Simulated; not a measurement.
# Eu2Cl4, LDA: a self-consistent calculation at fixed positions

Program: an electronic-structure code (development build), plane waves with its own PAW datasets. The cell is a known structure type with other elements put in, at an estimated volume. It was generated, and needn't be a real material.

## Input

Lengths are in Å, energies in eV and positions fractional. Keys for the starting density, mixing and convergence are left out.

```yaml
crystal:
  lattice:
    - [3.38932505, 3.38932505, 0.0]
    - [-3.38932505, 3.38932505, 0.0]
    - [0.0, 0.0, 6.77865011]
  atoms:
    - { symbol: Eu, position: [0.0, 0.0, 0.0], spin: 7.0 }
    - { symbol: Eu, position: [0.5, 0.5, 0.5], spin: 7.0 }
    - { symbol: Cl, position: [0.5, 0.0, 0.25] }
    - { symbol: Cl, position: [0.0, 0.5, 0.75] }
    - { symbol: Cl, position: [0.5, 0.0, 0.75] }
    - { symbol: Cl, position: [0.0, 0.5, 0.25] }
kpoints:
  mp_grid: { grid: [4, 4, 3], shift: [0.0, 0.0, 0.0] }
magnetization:
  spin_polarized: true
scf:
  occupations: { method: fermi_dirac, width: 0.0101 }
hamiltonian:
  pseudopotentials: { kind: paw }
  xc: lda
basis:
  ecutwfc: 420
```

## Result

- Free energy: -21322.0303 eV per cell, -3553.6717 eV per atom (its zero depends on the PAW datasets)
- Energy extrapolated to zero smearing: -21322.0303 eV per cell
- Valence electrons: 62
- k-points at the start of the run: 12
- Spin: collinear
- Total spin moment of the cell: about 14.0 μB

Electrons near each atom are the smooth valence density's integral over a sphere (radii in Å: Eu 1.40, Cl 1.28). The spheres may overlap, only waves up to 11 Å⁻¹ are summed, and the values aren't ionic charges. The spin moments are the program's own, from other spheres that don't overlap.

| Atom | Electrons | Spin moment, μB |
|---|---|---|
| Eu 1 | 14.83 | 6.84 |
| Eu 2 | 14.83 | 6.84 |
| Cl 3 | 6.24 | -0.01 |
| Cl 4 | 6.24 | -0.01 |
| Cl 5 | 6.24 | -0.01 |
| Cl 6 | 6.24 | -0.01 |

Long-wave Fourier components of the smooth valence density, as the integral over the cell of the density times exp(-iG·r), in electrons:

| h k l | d, Å | Re | Im |
|---|---|---|---|
| 1 0 1 | 3.914 | 23.7 | 0.00 |
| 1 0 -1 | 3.914 | 23.7 | 0.00 |
| 0 1 1 | 3.914 | 23.7 | 0.00 |
| 0 1 -1 | 3.914 | 23.7 | 0.00 |
| 0 0 2 | 3.389 | 5.06 | 0.00 |
| 1 1 0 | 3.389 | 5.06 | 0.00 |
| 1 -1 0 | 3.389 | 5.06 | 0.00 |
| 1 1 2 | 2.397 | 25.0 | 0.00 |
| 1 1 -2 | 2.397 | 25.0 | 0.00 |
| 1 -1 2 | 2.397 | 25.0 | 0.00 |
| 1 -1 -2 | 2.397 | 25.0 | 0.00 |
| 0 2 0 | 2.397 | 25.0 | 0.00 |
| 2 0 0 | 2.397 | 25.0 | 0.00 |
| 0 1 3 | 2.044 | 12.5 | 0.00 |

This state isn't known to be the ground state.
